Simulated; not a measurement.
# Si2Ga2Lu, PBE: a self-consistent calculation at fixed positions

Program: an electronic-structure code (development build), plane waves with its own PAW datasets. The cell is a known structure type with other elements put in, then strained and with its atoms displaced. It was generated, and needn't be a real material.

## Input

Lengths are in Å, energies in eV and positions fractional. Keys for the starting density, mixing and convergence are left out.

```yaml
crystal:
  lattice:
    - [-0.023016, 4.126645, 0.11449]
    - [4.219354, -0.023016, 0.032753]
    - [2.058349, 1.912624, -5.013683]
  atoms:
    - { symbol: Si, position: [0.38265, 0.37059, 0.252239] }
    - { symbol: Si, position: [0.612686, 0.644473, 0.725098] }
    - { symbol: Ga, position: [0.782113, 0.302158, 0.475927] }
    - { symbol: Ga, position: [0.209, 0.740008, 0.537104] }
    - { symbol: Lu, position: [0.034435, 0.019708, 0.987051] }
kpoints:
  mp_grid: { grid: [5, 5, 4], shift: [0.5, 0.5, 0.0] }
magnetization:
  spin_polarized: false
scf:
  occupations: { method: fermi_dirac, width: 0.0338 }
  lower_state_search: "off"
hamiltonian:
  pseudopotentials: { kind: paw }
  xc: pbe
basis:
  ecutwfc: 420
```

## Result

- Free energy: -23569.3923 eV per cell, -4713.8785 eV per atom (its zero depends on the PAW datasets)
- Energy extrapolated to zero smearing: -23569.3871 eV per cell
- Valence electrons: 59
- k-points at the start of the run: 51
- Spin: not polarised

Electrons near each atom are the smooth valence density's integral over a sphere (radii in Å: Si 1.40, Ga 1.40, Lu 1.40). The spheres may overlap, only waves up to 11 Å⁻¹ are summed, and the values aren't ionic charges.

| Atom | Electrons |
|---|---|
| Si 1 | 3.52 |
| Si 2 | 3.70 |
| Ga 3 | 12.49 |
| Ga 4 | 12.55 |
| Lu 5 | 22.79 |

Long-wave Fourier components of the smooth valence density, as its integral over the cell times exp(-iG·r), in electrons:

| h k l | d, Å | Re | Im |
|---|---|---|---|
| 0 0 1 | 5.081 | -1.20 | 2.62 |
| 0 1 0 | 3.919 | 12.9 | -1.76 |
| 1 0 0 | 3.895 | 20.8 | -4.11 |
| 0 1 1 | 3.874 | 16.8 | -0.92 |
| 1 0 1 | 3.748 | 16.1 | -2.78 |
| 1 -1 0 | 2.966 | 1.18 | -4.35 |
| 1 1 1 | 2.931 | 1.03 | -1.70 |
| 1 0 -1 | 2.691 | 9.44 | -5.26 |
| 0 1 -1 | 2.662 | 23.1 | -3.96 |
| 0 1 2 | 2.621 | 19.8 | 0.05 |
| 1 1 0 | 2.596 | 29.8 | -6.82 |
| 1 -1 -1 | 2.594 | 31.3 | 0.55 |
| 1 0 2 | 2.549 | 13.8 | -0.52 |
| 0 0 2 | 2.541 | 29.2 | 1.05 |

This state isn't known to be the ground state.
